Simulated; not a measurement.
# Co2F6K2, r2SCAN: a self-consistent calculation at fixed positions

Program: an electronic-structure code (development build), plane waves with its own PAW datasets. The cell is a known structure type with other elements put in, at an estimated volume. It was generated, and needn't be a real material.

## Input

Lengths are in Å, energies in eV and positions fractional. Keys for the starting density, mixing and convergence are left out.

```yaml
crystal:
  lattice:
    - [0.0, 4.07782598, 4.07782598]
    - [4.07782598, 0.0, 4.07782598]
    - [4.07782598, 4.07782598, 0.0]
  symmetry: { detect: false, time_reversal: true }
  atoms:
    - { symbol: Co, position: [0.0, 0.0, 0.0], spin: 3.0 }
    - { symbol: Co, position: [0.5, 0.5, 0.5], spin: -3.0 }
    - { symbol: F, position: [0.75, 0.25, 0.25] }
    - { symbol: F, position: [0.25, 0.75, 0.75] }
    - { symbol: F, position: [0.25, 0.75, 0.25] }
    - { symbol: F, position: [0.75, 0.25, 0.75] }
    - { symbol: F, position: [0.25, 0.25, 0.75] }
    - { symbol: F, position: [0.75, 0.75, 0.25] }
    - { symbol: K, position: [0.25, 0.25, 0.25] }
    - { symbol: K, position: [0.75, 0.75, 0.75] }
kpoints:
  mp_grid: { grid: [4, 4, 4], shift: [0.0, 0.0, 0.0] }
magnetization:
  spin_polarized: true
scf:
  occupations: { method: fermi_dirac }
hamiltonian:
  pseudopotentials: { kind: paw }
  xc: r2scan
basis:
  ecutwfc: 500
```

## Result

- Free energy: -18215.4123 eV per cell, -1821.5412 eV per atom (its zero depends on the PAW datasets)
- Energy extrapolated to zero smearing: -18215.4121 eV per cell
- Valence electrons: 94
- k-points at the start of the run: 36
- Spin: collinear
- Total spin moment of the cell: about 0.0 μB

Electrons near each atom are the smooth valence density's integral over a sphere (radii in Å: Co 1.39, F 0.96, K 1.40). The spheres may overlap, only waves up to 11 Å⁻¹ are summed, and the values aren't ionic charges. The spin moments are the program's own, from other spheres that don't overlap.

| Atom | Electrons | Spin moment, μB |
|---|---|---|
| Co 1 | 16.41 | 2.58 |
| Co 2 | 16.41 | -2.58 |
| F 3 | 6.76 | 0.00 |
| F 4 | 6.76 | 0.00 |
| F 5 | 6.76 | 0.00 |
| F 6 | 6.76 | 0.00 |
| F 7 | 6.76 | 0.00 |
| F 8 | 6.76 | 0.00 |
| K 9 | 7.85 | 0.00 |
| K 10 | 7.85 | 0.00 |

Long-wave Fourier components of the smooth valence density, as its integral over the cell times exp(-iG·r), in electrons:

| h k l | d, Å | Re | Im |
|---|---|---|---|
| 0 1 1 | 4.078 | 27.8 | 0.00 |
| 1 0 1 | 4.078 | 27.8 | 0.00 |
| 1 1 0 | 4.078 | 27.8 | 0.00 |
| 0 1 -1 | 2.884 | 23.2 | 0.00 |
| 1 0 -1 | 2.884 | 23.2 | 0.00 |
| 1 1 2 | 2.884 | 23.2 | 0.00 |
| 1 2 1 | 2.884 | 23.2 | 0.00 |
| 1 -1 0 | 2.884 | 23.2 | 0.00 |
| 2 1 1 | 2.884 | 23.3 | 0.00 |
| 1 0 2 | 2.459 | 0.04 | 0.00 |
| 1 1 -1 | 2.459 | -0.04 | 0.00 |
| 1 2 0 | 2.459 | 0.04 | 0.00 |
| 1 2 2 | 2.459 | 0.07 | 0.00 |
| 1 -1 1 | 2.459 | -0.04 | 0.00 |

This state isn't known to be the ground state.
